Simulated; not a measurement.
# K6N2, PBE: a self-consistent calculation at fixed positions

Program: an electronic-structure code (development build), plane waves with its own PAW datasets. The cell is a known structure type with other elements put in, at an estimated volume. It was generated, and needn't be a real material.

## Input

Lengths are in Å, energies in eV and positions fractional. Keys for the starting density, mixing and convergence are left out.

```yaml
crystal:
  lattice:
    - [2.905236, 5.032015, 0.0]
    - [-2.905236, 5.032015, 0.0]
    - [0.0, 0.0, 10.31156]
  atoms:
    - { symbol: K, position: [0.3333, 0.3334, 0.56] }
    - { symbol: K, position: [0.6666, 0.6667, 0.06] }
    - { symbol: K, position: [0.3333, 0.3334, 0.94] }
    - { symbol: K, position: [0.6667, 0.6667, 0.44] }
    - { symbol: "N", position: [0.3333, 0.3334, 0.25] }
    - { symbol: "N", position: [0.6666, 0.6667, 0.75] }
    - { symbol: K, position: [0.0, 0.0, 0.25] }
    - { symbol: K, position: [0.0, 0.0, 0.75] }
kpoints:
  mp_grid: { grid: [4, 4, 2], shift: [0.0, 0.0, 0.0] }
magnetization:
  spin_polarized: false
scf:
  occupations: { method: fermi_dirac, width: 0.143 }
  lower_state_search: "off"
hamiltonian:
  pseudopotentials: { kind: paw }
  xc: pbe
basis:
  ecutwfc: 420
```

## Result

- Free energy: -9989.1699 eV per cell, -1248.6462 eV per atom (its zero depends on the PAW datasets)
- Energy extrapolated to zero smearing: -9989.0297 eV per cell
- Valence electrons: 64
- k-points at the start of the run: 20
- Spin: not polarised

Electrons near each atom are the smooth valence density's integral over a sphere (radii in Å: K 1.40, N 1.02). The spheres may overlap, only waves up to 11 Å⁻¹ are summed, and the values aren't ionic charges.

| Atom | Electrons |
|---|---|
| K 1 | 7.82 |
| K 2 | 7.82 |
| K 3 | 7.82 |
| K 4 | 7.82 |
| N 5 | 4.28 |
| N 6 | 4.28 |
| K 7 | 7.82 |
| K 8 | 7.82 |

Long-wave Fourier components of the smooth valence density, as the integral over the cell of the density times exp(-iG·r), in electrons:

| h k l | d, Å | Re | Im |
|---|---|---|---|
| 0 0 2 | 5.156 | -3.32 | 0.00 |
| 0 1 0 | 5.032 | -4.75 | 0.01 |
| 1 0 0 | 5.032 | -4.74 | 0.00 |
| 1 1 0 | 5.032 | -4.74 | 0.00 |
| 0 1 1 | 4.522 | 0.50 | 0.00 |
| 0 1 -1 | 4.522 | -0.50 | 0.00 |
| 1 0 1 | 4.522 | 0.49 | 0.00 |
| 1 0 -1 | 4.522 | -0.50 | 0.00 |
| 1 1 1 | 4.522 | -0.49 | 0.00 |
| 1 1 -1 | 4.522 | 0.50 | 0.00 |
| 0 1 2 | 3.601 | -16.1 | 0.00 |
| 0 1 -2 | 3.601 | -16.1 | 0.00 |
| 1 0 2 | 3.601 | -16.1 | 0.00 |
| 1 0 -2 | 3.601 | -16.1 | 0.00 |

This state isn't known to be the ground state.
